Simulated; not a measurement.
# MnO2H2, revPBE: a self-consistent calculation at fixed positions

Program: an electronic-structure code (development build), plane waves with its own PAW datasets. The cell is strained, with displaced atoms. It was generated, and needn't be a real material.

## Input

Lengths are in Å, energies in eV and positions fractional. Keys for the starting density, mixing and convergence are left out.

```yaml
crystal:
  lattice:
    - [1.592618, 2.646144, 0.070522]
    - [-1.648646, 2.678492, 0.052576]
    - [0.024738, 0.097968, 4.290363]
  atoms:
    - { symbol: Mn, position: [0.996179, 0.99761, 0.995151] }
    - { symbol: O, position: [0.333031, 0.331521, 0.219897] }
    - { symbol: O, position: [0.667327, 0.664654, 0.77039] }
    - { symbol: H, position: [0.334032, 0.335295, 0.44636] }
    - { symbol: H, position: [0.671619, 0.664524, 0.556532] }
kpoints:
  mp_grid: { grid: [7, 6, 4], shift: [0.5, 0.0, 0.0] }
magnetization:
  spin_polarized: false
scf:
  occupations: { method: fermi_dirac }
  lower_state_search: "off"
hamiltonian:
  pseudopotentials: { kind: paw }
  xc: revpbe
basis:
  ecutwfc: 420
```

## Result

- Free energy: -5070.0048 eV per cell, -1014.0010 eV per atom (its zero depends on the PAW datasets)
- Energy extrapolated to zero smearing: -5069.9106 eV per cell
- Valence electrons: 29
- k-points at the start of the run: 86
- Spin: not polarised

Electrons near each atom are the smooth valence density's integral over a sphere (radii in Å: Mn 1.40, O 0.95, H 0.66). The spheres may overlap, only waves up to 11 Å⁻¹ are summed, and the values aren't ionic charges.

| Atom | Electrons |
|---|---|
| Mn 1 | 14.87 |
| O 2 | 5.88 |
| O 3 | 5.93 |
| H 4 | 1.05 |
| H 5 | 1.21 |

Long-wave Fourier components of the smooth valence density, as its integral over the cell times exp(-iG·r), in electrons:

| h k l | d, Å | Re | Im |
|---|---|---|---|
| 0 0 1 | 4.287 | 12.6 | 0.44 |
| 0 1 0 | 2.794 | 5.25 | 0.11 |
| 1 0 0 | 2.742 | 5.25 | 0.26 |
| 1 1 0 | 2.660 | 5.10 | 0.33 |
| 0 1 1 | 2.355 | 2.06 | 0.10 |
| 1 0 1 | 2.346 | 2.02 | 0.27 |
| 0 1 -1 | 2.326 | 15.0 | -0.23 |
| 1 1 1 | 2.308 | 14.9 | 0.82 |
| 1 0 -1 | 2.275 | 14.7 | -0.23 |
| 1 1 -1 | 2.215 | 2.03 | 0.21 |
| 0 0 2 | 2.143 | 2.15 | 0.08 |
| 1 0 2 | 1.717 | 7.49 | 0.59 |
| 0 1 2 | 1.712 | 7.46 | 0.55 |
| 1 1 2 | 1.708 | 9.18 | 0.90 |

This state isn't known to be the ground state.
